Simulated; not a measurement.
# Ca2O2, PBE: a self-consistent calculation at fixed positions

Program: an electronic-structure code (development build), plane waves with its own PAW datasets. The cell is strained, with displaced atoms. It was generated, and needn't be a real material.

## Input

Lengths are in Å, energies in eV and positions fractional. Keys for the starting density, mixing and convergence are left out.

```yaml
crystal:
  lattice:
    - [-2.461528, 5.052164, 2.659775]
    - [2.382954, 0.00443, 2.57234]
    - [2.381828, 2.483453, 0.005557]
  atoms:
    - { symbol: Ca, position: [0.007235, 0.9898, 0.012984] }
    - { symbol: Ca, position: [0.490171, 0.50598, 0.023948] }
    - { symbol: O, position: [0.259099, 0.72715, 0.49754] }
    - { symbol: O, position: [0.757525, 0.25816, 0.507062] }
kpoints:
  mp_grid: { grid: [3, 6, 6], shift: [0.5, 0.5, 0.5] }
magnetization:
  spin_polarized: false
scf:
  occupations: { method: gaussian, width: 0.0331 }
  lower_state_search: "off"
hamiltonian:
  pseudopotentials: { kind: paw }
  xc: pbe
basis:
  ecutwfc: 420
```

## Result

- Free energy: -4775.1234 eV per cell, -1193.7808 eV per atom (its zero depends on the PAW datasets)
- Energy extrapolated to zero smearing: -4775.1234 eV per cell
- Valence electrons: 32
- k-points at the start of the run: 54
- Spin: not polarised

Electrons near each atom are the smooth valence density's integral over a sphere (radii in Å: Ca 1.40, O 0.95). The spheres may overlap, only waves up to 11 Å⁻¹ are summed, and the values aren't ionic charges.

| Atom | Electrons |
|---|---|
| Ca 1 | 8.51 |
| Ca 2 | 8.56 |
| O 3 | 5.63 |
| O 4 | 5.59 |

Long-wave Fourier components of the smooth valence density, as its integral over the cell times exp(-iG·r), in electrons:

| h k l | d, Å | Re | Im |
|---|---|---|---|
| 1 0 0 | 5.861 | -0.05 | -0.84 |
| 0 1 0 | 3.067 | -0.94 | 0.55 |
| 1 0 1 | 2.991 | -0.26 | -0.19 |
| 2 0 0 | 2.930 | 2.02 | 1.13 |
| 0 1 1 | 2.907 | 1.25 | 0.95 |
| 1 1 1 | 2.868 | 2.01 | -0.85 |
| 1 -1 0 | 2.865 | 2.03 | 0.82 |
| 0 0 1 | 2.862 | 1.92 | -1.13 |
| 1 1 0 | 2.591 | 18.1 | 0.16 |
| 2 0 1 | 2.503 | 17.4 | -1.89 |
| 1 -1 -1 | 2.402 | 16.5 | 0.34 |
| 2 1 1 | 2.337 | -0.88 | -0.12 |
| 1 0 -1 | 2.290 | 0.34 | -0.75 |
| 2 -1 0 | 2.261 | 0.75 | -1.44 |

This state isn't known to be the ground state.
